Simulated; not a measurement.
# DyGeS4Li2, PBEsol: a self-consistent calculation at fixed positions

Program: an electronic-structure code (development build), plane waves with its own PAW datasets. The cell is a known structure type with other elements put in, at an estimated volume. It was generated, and needn't be a real material.

## Input

Lengths are in Å, energies in eV and positions fractional. Keys for the starting density, mixing and convergence are left out.

```yaml
crystal:
  lattice:
    - [-3.191511, 3.191511, 3.75294]
    - [3.191511, -3.191511, 3.75294]
    - [3.191511, 3.191511, -3.75294]
  atoms:
    - { symbol: Dy, position: [0.0, 0.0, 0.0] }
    - { symbol: Ge, position: [0.5, 0.5, 0.0] }
    - { symbol: S, position: [0.46722, 0.46722, 0.60724] }
    - { symbol: S, position: [0.53278, 0.14002, 0.0] }
    - { symbol: S, position: [0.85998, 0.85998, 0.39276] }
    - { symbol: S, position: [0.14002, 0.53278, 0.0] }
    - { symbol: Li, position: [0.75, 0.25, 0.5] }
    - { symbol: Li, position: [0.25, 0.75, 0.5] }
kpoints:
  mp_grid: { grid: [4, 4, 4], shift: [0.0, 0.0, 0.0] }
magnetization:
  spin_polarized: true
  magnetic_field: -3.88
scf:
  occupations: { method: fermi_dirac }
hamiltonian:
  pseudopotentials: { kind: paw }
  xc: pbesol
basis:
  ecutwfc: 420
```

## Result

- Free energy: -18704.8162 eV per cell, -2338.1020 eV per atom (its zero depends on the PAW datasets)
- Energy extrapolated to zero smearing: -18704.7466 eV per cell
- Valence electrons: 64
- k-points at the start of the run: 36 (the crystal's symmetry wasn't imposed)
- Spin: collinear
- Total spin moment of the cell: about -4.2 μB

Electrons near each atom are the smooth valence density's integral over a sphere (radii in Å: Dy 1.40, Ge 1.40, S 1.32, Li 1.40). The spheres may overlap, only waves up to 11 Å⁻¹ are summed, and the values aren't ionic charges. The spin moments are the program's own, from other spheres that don't overlap.

| Atom | Electrons | Spin moment, μB |
|---|---|---|
| Dy 1 | 17.74 | -4.31 |
| Ge 2 | 13.71 | 0.01 |
| S 3 | 5.46 | 0.01 |
| S 4 | 5.46 | 0.01 |
| S 5 | 5.46 | 0.01 |
| S 6 | 5.46 | 0.01 |
| Li 7 | 3.00 | 0.00 |
| Li 8 | 3.00 | 0.00 |

Long-wave Fourier components of the smooth valence density, as its integral over the cell times exp(-iG·r), in electrons:

| h k l | d, Å | Re | Im |
|---|---|---|---|
| 0 1 0 | 4.862 | 1.41 | 0.01 |
| 0 1 -1 | 4.862 | 1.41 | 0.00 |
| 1 0 0 | 4.862 | 1.41 | 0.01 |
| 1 0 -1 | 4.862 | 1.41 | 0.00 |
| 0 0 1 | 4.513 | 24.5 | 0.01 |
| 1 -1 0 | 4.513 | 24.5 | 0.00 |
| 1 1 -1 | 3.753 | 14.2 | 0.01 |
| 1 -1 1 | 3.192 | 17.8 | 0.01 |
| 1 -1 -1 | 3.192 | 17.8 | -0.01 |
| 0 2 -1 | 2.886 | 24.9 | -7.85 |
| 1 1 0 | 2.886 | 24.9 | 7.87 |
| 1 1 -2 | 2.886 | 24.9 | 7.86 |
| 2 0 -1 | 2.886 | 24.9 | -7.85 |
| 0 1 1 | 2.668 | 3.83 | -4.33 |

This state isn't known to be the ground state. An open f shell has many self-consistent states, and a run often ends in a higher one.
